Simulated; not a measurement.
# Pt2Hg2As2S6, a composed functional: a self-consistent calculation at fixed positions

Program: an electronic-structure code (development build), plane waves with its own PAW datasets. The cell is a known structure type with other elements put in, at an estimated volume, with no exact symmetry. It was generated, and needn't be a real material.

## Input

Lengths are in Å, energies in eV and positions fractional. Keys for the starting density, mixing and convergence are left out.

```yaml
crystal:
  lattice:
    - [-7.73804127, 0.01739765, 0.0802971]
    - [-1.43175861, -5.63381535, 2.89059117]
    - [-1.4571514, 5.69007432, 2.98425236]
  atoms:
    - { symbol: Pt, position: [0.756682, 0.995287, 0.041724] }
    - { symbol: Pt, position: [0.288649, 0.996104, 0.946591] }
    - { symbol: Hg, position: [0.198206, 0.682772, 0.331905] }
    - { symbol: Hg, position: [0.721391, 0.336937, 0.715479] }
    - { symbol: As, position: [0.690725, 0.696989, 0.372598] }
    - { symbol: As, position: [0.219172, 0.360725, 0.662211] }
    - { symbol: S, position: [0.568534, 0.451916, 0.457589] }
    - { symbol: S, position: [0.096562, 0.461014, 0.447119] }
    - { symbol: S, position: [0.024944, 0.178595, 0.741719] }
    - { symbol: S, position: [0.533011, 0.734448, 0.189199] }
    - { symbol: S, position: [0.573276, 0.029768, 0.766689] }
    - { symbol: S, position: [0.06829, 0.758418, 0.031239] }
kpoints:
  mp_grid: { grid: [3, 4, 4], shift: [0.0, 0.5, 0.5] }
magnetization:
  spin_polarized: false
scf:
  occupations: { method: fermi_dirac, width: 0.1032 }
  lower_state_search: "off"
hamiltonian:
  pseudopotentials: { kind: paw }
  xc: { exchange: b88, correlation: pbe }
basis:
  ecutwfc: 420
```

## Result

- Free energy: -68000.3845 eV per cell, -5666.6987 eV per atom (its zero depends on the PAW datasets)
- Energy extrapolated to zero smearing: -68000.2911 eV per cell
- Valence electrons: 142
- k-points at the start of the run: 24
- Spin: not polarised

Electrons near each atom are the smooth valence density's integral over a sphere (radii in Å: Pt 1.40, Hg 1.40, As 1.40, S 1.32). The spheres may overlap, only waves up to 11 Å⁻¹ are summed, and the values aren't ionic charges.

| Atom | Electrons |
|---|---|
| Pt 1 | 16.73 |
| Pt 2 | 16.73 |
| Hg 3 | 18.79 |
| Hg 4 | 18.63 |
| As 5 | 14.70 |
| As 6 | 14.34 |
| S 7 | 5.31 |
| S 8 | 5.66 |
| S 9 | 5.37 |
| S 10 | 5.64 |
| S 11 | 5.51 |
| S 12 | 5.36 |

Long-wave Fourier components of the smooth valence density, as its integral over the cell times exp(-iG·r), in electrons:

| h k l | d, Å | Re | Im |
|---|---|---|---|
| 1 0 0 | 6.908 | -3.33 | 0.09 |
| 0 1 -1 | 5.661 | -3.62 | -2.34 |
| 1 0 1 | 5.323 | -3.87 | 2.81 |
| 1 1 0 | 5.261 | 3.52 | 2.45 |
| 0 0 1 | 5.229 | -0.97 | 5.77 |
| 0 1 0 | 5.158 | -0.37 | 5.66 |
| 1 1 -1 | 4.386 | -9.80 | 1.41 |
| 1 -1 1 | 4.371 | 4.15 | -9.30 |
| 2 0 1 | 3.629 | -8.88 | 16.0 |
| 2 1 0 | 3.614 | 5.38 | 22.2 |
| 1 0 -1 | 3.541 | 1.42 | 2.50 |
| 1 -1 0 | 3.515 | -10.2 | 5.23 |
| 2 0 0 | 3.454 | -51.7 | -30.3 |
| 1 1 1 | 3.271 | 10.6 | -0.23 |

This state isn't known to be the ground state.
